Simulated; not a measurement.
# Mg8Ce4, a composed functional: a self-consistent calculation at fixed positions

Program: an electronic-structure code (development build), plane waves with its own PAW datasets. The cell is a known structure type with other elements put in, at an estimated volume. It was generated, and needn't be a real material.

## Input

Lengths are in Å, energies in eV and positions fractional. Keys for the starting density, mixing and convergence are left out.

```yaml
crystal:
  lattice:
    - [3.17958872, 5.50720867, 0.0]
    - [-3.17958872, 5.50720867, 0.0]
    - [0.0, 0.0, 10.27620745]
  atoms:
    - { symbol: Mg, position: [0.8326, 0.8326, 0.25] }
    - { symbol: Mg, position: [0.1674, 0.6652, 0.75] }
    - { symbol: Mg, position: [0.3348, 0.8326, 0.25] }
    - { symbol: Mg, position: [0.1674, 0.1674, 0.75] }
    - { symbol: Mg, position: [0.8326, 0.3348, 0.25] }
    - { symbol: Mg, position: [0.6652, 0.1674, 0.75] }
    - { symbol: Ce, position: [0.3333, 0.3334, 0.06016] }
    - { symbol: Ce, position: [0.6666, 0.6667, 0.56016] }
    - { symbol: Ce, position: [0.3333, 0.3334, 0.43984] }
    - { symbol: Ce, position: [0.6667, 0.6667, 0.93984] }
    - { symbol: Mg, position: [0.0, 0.0, 0.0] }
    - { symbol: Mg, position: [0.0, 0.0, 0.5] }
kpoints:
  mp_grid: { grid: [3, 3, 2], shift: [0.0, 0.0, 0.0] }
magnetization:
  spin_polarized: false
scf:
  occupations: { method: gaussian, width: 0.1448 }
  lower_state_search: "off"
hamiltonian:
  pseudopotentials: { kind: paw }
  xc:
    exchange: { pbe: { weight: 1.0, kappa: 1.014, mu: 0.261 } }
    correlation: lyp
basis:
  ecutwfc: 420
```

## Result

- Free energy: -41919.7470 eV per cell, -3493.3123 eV per atom (its zero depends on the PAW datasets)
- Energy extrapolated to zero smearing: -41919.4803 eV per cell
- Valence electrons: 128
- k-points at the start of the run: 8
- Spin: not polarised

Electrons near each atom are the smooth valence density's integral over a sphere (radii in Å: Mg 1.40, Ce 1.40). The spheres may overlap, only waves up to 11 Å⁻¹ are summed, and the values aren't ionic charges.

| Atom | Electrons |
|---|---|
| Mg 1 | 8.90 |
| Mg 2 | 8.90 |
| Mg 3 | 8.90 |
| Mg 4 | 8.90 |
| Mg 5 | 8.90 |
| Mg 6 | 8.90 |
| Ce 7 | 9.27 |
| Ce 8 | 9.27 |
| Ce 9 | 9.27 |
| Ce 10 | 9.27 |
| Mg 11 | 8.90 |
| Mg 12 | 8.90 |

Long-wave Fourier components of the smooth valence density, as its integral over the cell times exp(-iG·r), in electrons:

| h k l | d, Å | Re | Im |
|---|---|---|---|
| 0 1 0 | 5.507 | 8.69 | 0.01 |
| 1 0 0 | 5.507 | 8.69 | 0.00 |
| 1 1 0 | 5.507 | 8.69 | 0.00 |
| 0 0 2 | 5.138 | -10.4 | 0.00 |
| 0 1 1 | 4.854 | 4.71 | 0.00 |
| 0 1 -1 | 4.854 | -4.71 | 0.00 |
| 1 0 1 | 4.854 | 4.71 | 0.00 |
| 1 0 -1 | 4.854 | -4.70 | 0.00 |
| 1 1 1 | 4.854 | -4.71 | 0.00 |
| 1 1 -1 | 4.854 | 4.70 | 0.00 |
| 0 1 2 | 3.757 | -0.90 | 0.00 |
| 0 1 -2 | 3.757 | -0.90 | 0.00 |
| 1 0 2 | 3.757 | -0.90 | 0.00 |
| 1 0 -2 | 3.757 | -0.90 | 0.00 |

This state isn't known to be the ground state.
